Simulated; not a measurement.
# Te2NiSr2, a composed functional: a self-consistent calculation at fixed positions

Program: an electronic-structure code (development build), plane waves with its own PAW datasets. The cell is a crystal's, with a point defect. It was generated, and needn't be a real material.

## Input

Lengths are in Å, energies in eV and positions fractional. Keys for the starting density, mixing and convergence are left out.

```yaml
crystal:
  lattice:
    - [4.545474, -0.00477, -0.121872]
    - [-2.276868, 3.992171, 0.048504]
    - [-0.226372, -0.026665, 8.711815]
  atoms:
    - { symbol: Te, position: [0.341859, 0.663563, 0.751906] }
    - { symbol: Te, position: [0.664484, 0.330331, 0.254431] }
    - { symbol: Ni, position: [0.662455, 0.327942, 0.747511] }
    - { symbol: Sr, position: [0.00516, 0.002383, 0.998238] }
    - { symbol: Sr, position: [0.995324, 0.996749, 0.498761] }
kpoints:
  mp_grid: { grid: [5, 5, 2], shift: [0.5, 0.0, 0.5] }
magnetization:
  spin_polarized: false
scf:
  occupations: { method: fermi_dirac }
  lower_state_search: "off"
hamiltonian:
  pseudopotentials: { kind: paw }
  xc: { exchange: r2scan, correlation: pbe }
basis:
  ecutwfc: 500
```

## Result

- Free energy: -26949.5282 eV per cell, -5389.9056 eV per atom (its zero depends on the PAW datasets)
- Energy extrapolated to zero smearing: -26949.5268 eV per cell
- Valence electrons: 70
- k-points at the start of the run: 25
- Spin: not polarised

Electrons near each atom are the smooth valence density's integral over a sphere (radii in Å: Te 1.40, Ni 1.38, Sr 1.40). The spheres may overlap, only waves up to 11 Å⁻¹ are summed, and the values aren't ionic charges.

| Atom | Electrons |
|---|---|
| Te 1 | 14.25 |
| Te 2 | 14.19 |
| Ni 3 | 17.49 |
| Sr 4 | 7.97 |
| Sr 5 | 7.98 |

Long-wave Fourier components of the smooth valence density, as its integral over the cell times exp(-iG·r), in electrons:

| h k l | d, Å | Re | Im |
|---|---|---|---|
| 0 0 1 | 8.703 | -0.52 | 17.3 |
| 0 0 2 | 4.351 | -27.3 | 0.74 |
| 0 1 0 | 3.990 | -6.71 | -13.8 |
| 1 -1 0 | 3.950 | -6.56 | -12.9 |
| 1 0 0 | 3.943 | -8.18 | 13.3 |
| 1 0 -1 | 3.659 | -5.80 | 7.16 |
| 1 -1 -1 | 3.657 | 6.77 | 7.14 |
| 0 1 -1 | 3.635 | 6.04 | 7.66 |
| 0 1 1 | 3.618 | -5.63 | -6.87 |
| 1 -1 1 | 3.541 | -6.04 | -6.19 |
| 1 0 1 | 3.527 | 5.84 | -8.86 |
| 1 0 -2 | 2.995 | 26.2 | -11.8 |
| 1 -1 -2 | 2.989 | 25.0 | 11.3 |
| 0 1 -2 | 2.950 | 24.8 | 12.1 |

This state isn't known to be the ground state.
